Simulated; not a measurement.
# O2RuNa, r2SCAN with spin-orbit coupling: a self-consistent calculation at fixed positions

Program: an electronic-structure code (development build), plane waves with its own PAW datasets. The cell is a known structure type with other elements put in, at an estimated volume. It was generated, and needn't be a real material.

## Input

Lengths are in Å, energies in eV and positions fractional. Keys for the starting density, mixing and convergence are left out.

```yaml
crystal:
  lattice:
    - [0.0, 2.902074, 0.0]
    - [2.704205, -1.451037, 0.0]
    - [-0.717746, 1.451037, -5.313028]
  atoms:
    - { symbol: O, position: [0.278, 0.761, 0.205] }
    - { symbol: O, position: [0.722, 0.239, 0.795] }
    - { symbol: Ru, position: [0.0, 0.0, 0.0], spin: 2, spin_axis: [0.0, 1.0, 0.0] }
    - { symbol: Na, position: [0.5, 0.5, 0.5] }
kpoints:
  mp_grid: { grid: [7, 7, 4], shift: [0.0, 0.5, 0.0] }
magnetization:
  noncollinear: true
  spin_orbit: true
scf:
  occupations: { method: fermi_dirac }
hamiltonian:
  pseudopotentials: { kind: paw_fr }
  xc: r2scan
basis:
  ecutwfc: 500
```

## Result

- Free energy: -8509.5888 eV per cell, -2127.3972 eV per atom (its zero depends on the PAW datasets)
- Energy extrapolated to zero smearing: -8509.5686 eV per cell
- Valence electrons: 37
- k-points at the start of the run: 99
- Spin: spinor wavefunctions
- Total spin moment of the cell: about (0.0, 1.0, 0.0) μB

Electrons near each atom are the smooth valence density's integral over a sphere (radii in Å: O 0.95, Ru 1.40, Na 1.40). The spheres may overlap, only waves up to 11 Å⁻¹ are summed, and the values aren't ionic charges. The spin moments are the program's own, under a smooth weight round each atom that overlaps its neighbours', so an atom can show some of a neighbour's spin and they needn't add up to the total.

| Atom | Electrons | Spin moment (x, y, z), μB |
|---|---|---|
| O 1 | 5.80 | 0.00, 0.18, 0.00 |
| O 2 | 5.80 | 0.00, 0.18, 0.00 |
| Ru 3 | 15.71 | 0.00, 0.73, 0.00 |
| Na 4 | 8.55 | 0.00, 0.01, 0.00 |

Long-wave Fourier components of the smooth valence density, as the integral over the cell of the density times exp(-iG·r), in electrons:

| h k l | d, Å | Re | Im |
|---|---|---|---|
| 0 0 1 | 5.313 | 8.45 | 0.00 |
| 0 1 0 | 2.680 | 2.82 | 0.00 |
| 0 0 2 | 2.656 | 7.81 | 0.00 |
| 0 1 -1 | 2.533 | 6.85 | 0.00 |
| 1 0 0 | 2.518 | 0.53 | 0.00 |
| 1 -1 1 | 2.518 | 0.53 | 0.00 |
| 1 0 1 | 2.446 | 6.23 | 0.00 |
| 1 -1 0 | 2.446 | 6.23 | 0.00 |
| 0 1 1 | 2.273 | 19.8 | 0.00 |
| 1 0 -1 | 2.136 | 18.0 | 0.00 |
| 1 -1 2 | 2.136 | 18.0 | 0.00 |
| 0 1 -2 | 2.027 | -2.96 | 0.00 |
| 1 0 2 | 2.011 | -1.71 | 0.00 |
| 1 -1 -1 | 2.011 | -1.71 | 0.00 |

This state isn't known to be the ground state.
